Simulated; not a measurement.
# F6TiK2, a composed functional: a self-consistent calculation at fixed positions

Program: an electronic-structure code (development build), plane waves with its own PAW datasets. The cell is a slab in vacuum. It was generated, and needn't be a real material.

## Input

Lengths are in Å, energies in eV and positions fractional. Keys for the starting density, mixing and convergence are left out.

```yaml
crystal:
  lattice:
    - [5.510302, 0.0, 0.0]
    - [-2.626692, -6.736755, 0.0]
    - [0.0, 0.0, 11.159155]
  atoms:
    - { symbol: F, position: [0.060314, 0.676449, 0.102729] }
    - { symbol: F, position: [0.939146, 0.918163, 0.246625] }
    - { symbol: F, position: [0.624519, 0.695914, 0.115995] }
    - { symbol: F, position: [0.783185, 0.068091, 0.04763] }
    - { symbol: F, position: [0.241525, 0.072098, 0.04006] }
    - { symbol: F, position: [0.688844, 0.365126, 0.188865] }
    - { symbol: Ti, position: [0.7717, 0.632578, 0.23504] }
    - { symbol: K, position: [0.142518, 0.331964, 0.215303] }
    - { symbol: K, position: [0.459838, 0.970714, 0.250867] }
kpoints:
  mp_grid: { grid: [4, 3, 1], shift: [0.0, 0.0, 0.0] }
magnetization:
  spin_polarized: false
scf:
  occupations: { method: fermi_dirac }
  lower_state_search: "off"
hamiltonian:
  pseudopotentials: { kind: paw }
  xc: { exchange: { rpbe: 0.38, pbe: 0.62 }, correlation: pbe }
basis:
  ecutwfc: 420
```

## Result

- Free energy: -10436.1729 eV per cell, -1159.5748 eV per atom (its zero depends on the PAW datasets)
- Energy extrapolated to zero smearing: -10436.0302 eV per cell
- Valence electrons: 72
- k-points at the start of the run: 7
- Spin: not polarised

Electrons near each atom are the smooth valence density's integral over a sphere (radii in Å: F 0.96, Ti 1.40, K 1.40). The spheres may overlap, only waves up to 11 Å⁻¹ are summed, and the values aren't ionic charges.

| Atom | Electrons |
|---|---|
| F 1 | 6.59 |
| F 2 | 6.68 |
| F 3 | 6.69 |
| F 4 | 6.49 |
| F 5 | 6.48 |
| F 6 | 6.69 |
| Ti 7 | 11.86 |
| K 8 | 7.82 |
| K 9 | 7.82 |

Long-wave Fourier components of the smooth valence density, as its integral over the cell times exp(-iG·r), in electrons:

| h k l | d, Å | Re | Im |
|---|---|---|---|
| 0 0 1 | 11.159 | 30.2 | -53.4 |
| 0 1 0 | 6.737 | 5.51 | 7.19 |
| 0 1 1 | 5.767 | 12.0 | 2.48 |
| 0 1 -1 | 5.767 | -2.50 | 0.23 |
| 0 0 2 | 5.580 | -20.8 | -29.6 |
| 1 0 0 | 5.134 | 5.72 | 12.7 |
| 1 -1 0 | 5.066 | 8.02 | -8.87 |
| 1 0 1 | 4.664 | 15.3 | -0.41 |
| 1 0 -1 | 4.664 | -8.60 | 6.84 |
| 1 -1 1 | 4.613 | -5.63 | -8.96 |
| 1 -1 -1 | 4.613 | 9.98 | 4.26 |
| 0 1 2 | 4.297 | 12.7 | -0.56 |
| 0 1 -2 | 4.297 | 4.43 | -8.65 |
| 1 0 2 | 3.778 | 5.72 | -11.8 |

This state isn't known to be the ground state.
